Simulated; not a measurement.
# F12K2Nb2, r2SCAN: a self-consistent calculation at fixed positions

Program: an electronic-structure code (development build), plane waves with its own PAW datasets. The cell is a slab in vacuum. It was generated, and needn't be a real material.

## Input

Lengths are in Å, energies in eV and positions fractional. Keys for the starting density, mixing and convergence are left out.

```yaml
crystal:
  lattice:
    - [5.322525, 0.0, 0.0]
    - [0.087612, -5.286206, 0.0]
    - [0.0, 0.0, 26.26026019]
  atoms:
    - { symbol: F, position: [0.721475, 0.155277, 0.51908946] }
    - { symbol: F, position: [0.87806, 0.722491, 0.44068048] }
    - { symbol: F, position: [0.224532, 0.876092, 0.51381257] }
    - { symbol: F, position: [0.154065, 0.254133, 0.43552552] }
    - { symbol: F, position: [0.26616, 0.129213, 0.33305262] }
    - { symbol: F, position: [0.158391, 0.699004, 0.64336476] }
    - { symbol: F, position: [0.767197, 0.844324, 0.32368301] }
    - { symbol: F, position: [0.868261, 0.299803, 0.62921312] }
    - { symbol: F, position: [0.645396, 0.723014, 0.58633904] }
    - { symbol: F, position: [0.263596, 0.670397, 0.37805276] }
    - { symbol: F, position: [0.260186, 0.338124, 0.56624353] }
    - { symbol: F, position: [0.691488, 0.282275, 0.39217651] }
    - { symbol: K, position: [0.551272, 0.465448, 0.47598349] }
    - { symbol: K, position: [0.505623, 0.49396, 0.67631699] }
    - { symbol: Nb, position: [0.97035, 0.993898, 0.57348231] }
    - { symbol: Nb, position: [0.031008, 0.994366, 0.37799777] }
kpoints:
  mp_grid: { grid: [4, 4, 1], shift: [0.5, 0.0, 0.0] }
magnetization:
  spin_polarized: false
scf:
  occupations: { method: gaussian, width: 0.0742 }
  lower_state_search: "off"
hamiltonian:
  pseudopotentials: { kind: paw }
  xc: r2scan
efield:
  axis: 3
  dipole_correction: true
basis:
  ecutwfc: 500
```

## Result

- Free energy: -21934.2876 eV per cell, -1370.8930 eV per atom (its zero depends on the PAW datasets)
- Energy extrapolated to zero smearing: -21934.2693 eV per cell
- Valence electrons: 128
- k-points at the start of the run: 8
- Spin: not polarised

Electrons near each atom are the smooth valence density's integral over a sphere (radii in Å: F 0.96, K 1.40, Nb 1.40). The spheres may overlap, only waves up to 11 Å⁻¹ are summed, and the values aren't ionic charges.

| Atom | Electrons |
|---|---|
| F 1 | 6.63 |
| F 2 | 6.64 |
| F 3 | 6.57 |
| F 4 | 6.64 |
| F 5 | 6.68 |
| F 6 | 6.65 |
| F 7 | 6.59 |
| F 8 | 6.64 |
| F 9 | 6.61 |
| F 10 | 6.62 |
| F 11 | 6.58 |
| F 12 | 6.59 |
| K 13 | 7.93 |
| K 14 | 7.86 |
| Nb 15 | 10.43 |
| Nb 16 | 10.88 |

Long-wave Fourier components of the smooth valence density, as its integral over the cell times exp(-iG·r), in electrons:

| h k l | d, Å | Re | Im |
|---|---|---|---|
| 0 0 1 | 26.260 | -99.0 | -5.13 |
| 0 0 2 | 13.130 | 34.5 | 5.27 |
| 0 0 3 | 8.753 | 18.7 | 0.15 |
| 0 0 4 | 6.565 | -32.2 | -6.95 |
| 1 0 0 | 5.322 | 14.2 | -0.87 |
| 0 1 0 | 5.286 | 6.97 | -1.02 |
| 0 0 5 | 5.252 | 14.8 | 10.0 |
| 1 0 1 | 5.216 | -14.5 | -4.99 |
| 1 0 -1 | 5.216 | -10.1 | 5.17 |
| 0 1 1 | 5.182 | -6.67 | -12.8 |
| 0 1 -1 | 5.182 | -5.46 | 18.1 |
| 1 0 2 | 4.932 | 9.67 | 6.23 |
| 1 0 -2 | 4.932 | 1.82 | -2.51 |
| 0 1 2 | 4.904 | 5.36 | 7.17 |

This state isn't known to be the ground state.
